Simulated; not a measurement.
# TlAlF4, PBE with spin-orbit coupling: a self-consistent calculation at fixed positions

Program: an electronic-structure code (development build), plane waves with its own PAW datasets. The cell is strained, with displaced atoms. It was generated, and needn't be a real material.

## Input

Lengths are in Å, energies in eV and positions fractional. Keys for the starting density, mixing and convergence are left out.

```yaml
crystal:
  lattice:
    - [3.569421, -0.064551, 0.037843]
    - [-0.064551, 3.601166, 0.09664]
    - [0.066775, 0.170526, 6.192546]
  atoms:
    - { symbol: Tl, position: [0.979113, 0.969926, 0.984934] }
    - { symbol: Al, position: [0.532701, 0.508831, 0.491879] }
    - { symbol: F, position: [0.533553, 0.992974, 0.511827] }
    - { symbol: F, position: [0.025797, 0.515415, 0.49142] }
    - { symbol: F, position: [0.517466, 0.513813, 0.209795] }
    - { symbol: F, position: [0.533296, 0.489124, 0.786576] }
kpoints:
  mp_grid: { grid: [5, 5, 3], shift: [0.0, 0.0, 0.5] }
magnetization:
  noncollinear: true
  spin_orbit: true
scf:
  occupations: { method: fermi_dirac }
hamiltonian:
  pseudopotentials: { kind: paw_fr }
  xc: pbe
total_charge: -1
basis:
  ecutwfc: 420
```

## Result

- Free energy: -15247.5522 eV per cell, -2541.2587 eV per atom (its zero depends on the PAW datasets)
- Energy extrapolated to zero smearing: -15247.5065 eV per cell
- Valence electrons: 45
- k-points at the start of the run: 38
- Spin: spinor wavefunctions, with every site's spin moment under 0.01 μB

Electrons near each atom are the smooth valence density's integral over a sphere (radii in Å: Tl 1.40, Al 1.40, F 0.96). The spheres may overlap, only waves up to 11 Å⁻¹ are summed, and the values aren't ionic charges.

| Atom | Electrons |
|---|---|
| Tl 1 | 11.39 |
| Al 2 | 5.07 |
| F 3 | 6.86 |
| F 4 | 6.87 |
| F 5 | 6.79 |
| F 6 | 6.78 |

Long-wave Fourier components of the smooth valence density, as its integral over the cell times exp(-iG·r), in electrons:

| h k l | d, Å | Re | Im |
|---|---|---|---|
| 0 0 1 | 6.185 | -0.86 | 1.12 |
| 0 1 0 | 3.595 | -4.49 | 2.52 |
| 1 0 0 | 3.567 | -4.25 | 3.35 |
| 0 1 1 | 3.185 | 5.77 | 1.95 |
| 1 0 1 | 3.121 | 4.18 | 1.01 |
| 0 0 2 | 3.092 | 8.53 | 0.94 |
| 1 0 -1 | 3.060 | 5.54 | 0.89 |
| 0 1 -1 | 3.037 | 4.00 | -0.83 |
| 1 -1 0 | 2.580 | 5.89 | -0.25 |
| 1 1 0 | 2.487 | 5.43 | 2.09 |
| 0 1 2 | 2.411 | 13.6 | 1.50 |
| 1 -1 -1 | 2.401 | 15.5 | -2.37 |
| 1 0 2 | 2.363 | 13.2 | 1.88 |
| 1 -1 1 | 2.362 | 17.5 | -1.85 |

This state isn't known to be the ground state.
